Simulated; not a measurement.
# Ho4As4, PBE: a self-consistent calculation at fixed positions

Program: an electronic-structure code (development build), plane waves with its own PAW datasets. The cell is strained, with displaced atoms. It was generated, and needn't be a real material.

## Input

Lengths are in Å, energies in eV and positions fractional. Keys for the starting density, mixing and convergence are left out.

```yaml
crystal:
  lattice:
    - [-2.900095, -0.003077, 2.874587]
    - [2.91192, -5.815071, 2.892567]
    - [2.924681, 5.821678, 2.893019]
  atoms:
    - { symbol: Ho, position: [0.97255, 0.00716, 0.006653] }
    - { symbol: Ho, position: [0.99512, 0.510247, 0.510184] }
    - { symbol: Ho, position: [0.49839, 0.002548, 0.511195] }
    - { symbol: Ho, position: [0.48274, 0.504523, 0.0116] }
    - { symbol: As, position: [0.00991, 0.235953, 0.757453] }
    - { symbol: As, position: [0.025847, 0.753281, 0.243602] }
    - { symbol: As, position: [0.519082, 0.245528, 0.267037] }
    - { symbol: As, position: [0.501167, 0.748875, 0.744577] }
kpoints:
  mp_grid: { grid: [5, 3, 3], shift: [0.0, 0.0, 0.5] }
magnetization:
  spin_polarized: false
scf:
  occupations: { method: fermi_dirac }
  lower_state_search: "off"
hamiltonian:
  pseudopotentials: { kind: paw }
  xc: pbe
basis:
  ecutwfc: 420
```

## Result

- Free energy: -64702.5855 eV per cell, -8087.8232 eV per atom (its zero depends on the PAW datasets)
- Energy extrapolated to zero smearing: -64701.2611 eV per cell
- Valence electrons: 144
- k-points at the start of the run: 23
- Spin: not polarised

Electrons near each atom are the smooth valence density's integral over a sphere (radii in Å: Ho 1.40, As 1.40). The spheres may overlap, only waves up to 11 Å⁻¹ are summed, and the values aren't ionic charges.

| Atom | Electrons |
|---|---|
| Ho 1 | 18.94 |
| Ho 2 | 18.92 |
| Ho 3 | 18.95 |
| Ho 4 | 18.91 |
| As 5 | 14.19 |
| As 6 | 14.19 |
| As 7 | 14.17 |
| As 8 | 14.19 |

Long-wave Fourier components of the smooth valence density, as its integral over the cell times exp(-iG·r), in electrons:

| h k l | d, Å | Re | Im |
|---|---|---|---|
| 0 0 1 | 6.718 | -0.73 | 0.44 |
| 0 1 0 | 6.708 | 1.83 | 0.65 |
| 0 1 -1 | 5.818 | 0.06 | -1.42 |
| 0 1 1 | 4.109 | -0.02 | 0.75 |
| 1 0 0 | 4.083 | -0.24 | 0.19 |
| 0 1 -2 | 3.510 | -6.52 | -0.71 |
| 0 2 -1 | 3.506 | -1.33 | -0.18 |
| 1 0 -1 | 3.502 | 2.34 | 0.04 |
| 1 -1 0 | 3.498 | -1.82 | 3.57 |
| 1 1 0 | 3.478 | 3.18 | 3.45 |
| 1 0 1 | 3.477 | 2.54 | 0.74 |
| 0 0 2 | 3.359 | 14.7 | -5.54 |
| 0 2 0 | 3.354 | 14.7 | -6.72 |
| 1 1 -1 | 3.345 | 14.6 | 7.89 |

This state isn't known to be the ground state.
